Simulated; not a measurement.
# Ti3S3, PBE: a self-consistent calculation at fixed positions

Program: an electronic-structure code (development build), plane waves with its own PAW datasets. The cell is a known structure type with other elements put in, then strained and with its atoms displaced. It was generated, and needn't be a real material.

## Input

Lengths are in Å, energies in eV and positions fractional. Keys for the starting density, mixing and convergence are left out.

```yaml
crystal:
  lattice:
    - [3.8501, 0.065757, 0.006359]
    - [-1.868103, 3.276847, -0.101415]
    - [0.014583, -0.26013, 9.094759]
  atoms:
    - { symbol: Ti, position: [0.321312, 0.00024, 0.328993] }
    - { symbol: Ti, position: [0.011944, 0.332254, 0.672254] }
    - { symbol: Ti, position: [0.626481, 0.676374, 0.999492] }
    - { symbol: S, position: [0.228517, 0.016102, 0.843452] }
    - { symbol: S, position: [0.999447, 0.207736, 0.1621] }
    - { symbol: S, position: [0.778987, 0.821636, 0.505822] }
kpoints:
  mp_grid: { grid: [5, 5, 2], shift: [0.0, 0.5, 0.0] }
magnetization:
  spin_polarized: false
scf:
  occupations: { method: fermi_dirac }
  lower_state_search: "off"
hamiltonian:
  pseudopotentials: { kind: paw }
  xc: pbe
basis:
  ecutwfc: 420
```

## Result

- Free energy: -10209.8511 eV per cell, -1701.6418 eV per atom (its zero depends on the PAW datasets)
- Energy extrapolated to zero smearing: -10209.7179 eV per cell
- Valence electrons: 54
- k-points at the start of the run: 26
- Spin: not polarised

Electrons near each atom are the smooth valence density's integral over a sphere (radii in Å: Ti 1.40, S 1.32). The spheres may overlap, only waves up to 11 Å⁻¹ are summed, and the values aren't ionic charges.

| Atom | Electrons |
|---|---|
| Ti 1 | 10.71 |
| Ti 2 | 10.88 |
| Ti 3 | 10.82 |
| S 4 | 5.46 |
| S 5 | 5.51 |
| S 6 | 5.49 |

Long-wave Fourier components of the smooth valence density, as its integral over the cell times exp(-iG·r), in electrons:

| h k l | d, Å | Re | Im |
|---|---|---|---|
| 0 0 1 | 9.083 | 1.05 | 0.17 |
| 0 0 2 | 4.542 | -0.30 | -0.07 |
| 1 0 0 | 3.377 | 3.20 | -2.10 |
| 0 1 0 | 3.304 | 5.84 | -0.35 |
| 1 -1 0 | 3.277 | 5.31 | 3.25 |
| 1 0 -1 | 3.192 | -2.90 | -2.91 |
| 0 1 -1 | 3.165 | -8.11 | 13.9 |
| 1 0 1 | 3.139 | -9.32 | 11.9 |
| 1 -1 1 | 3.115 | 0.81 | 1.59 |
| 1 -1 -1 | 3.050 | 15.5 | 1.42 |
| 0 1 1 | 3.048 | -0.86 | -2.35 |
| 0 0 3 | 3.028 | 13.9 | 0.50 |
| 0 1 -2 | 2.749 | 1.54 | 2.67 |
| 1 0 -2 | 2.744 | -14.5 | 21.3 |

This state isn't known to be the ground state.
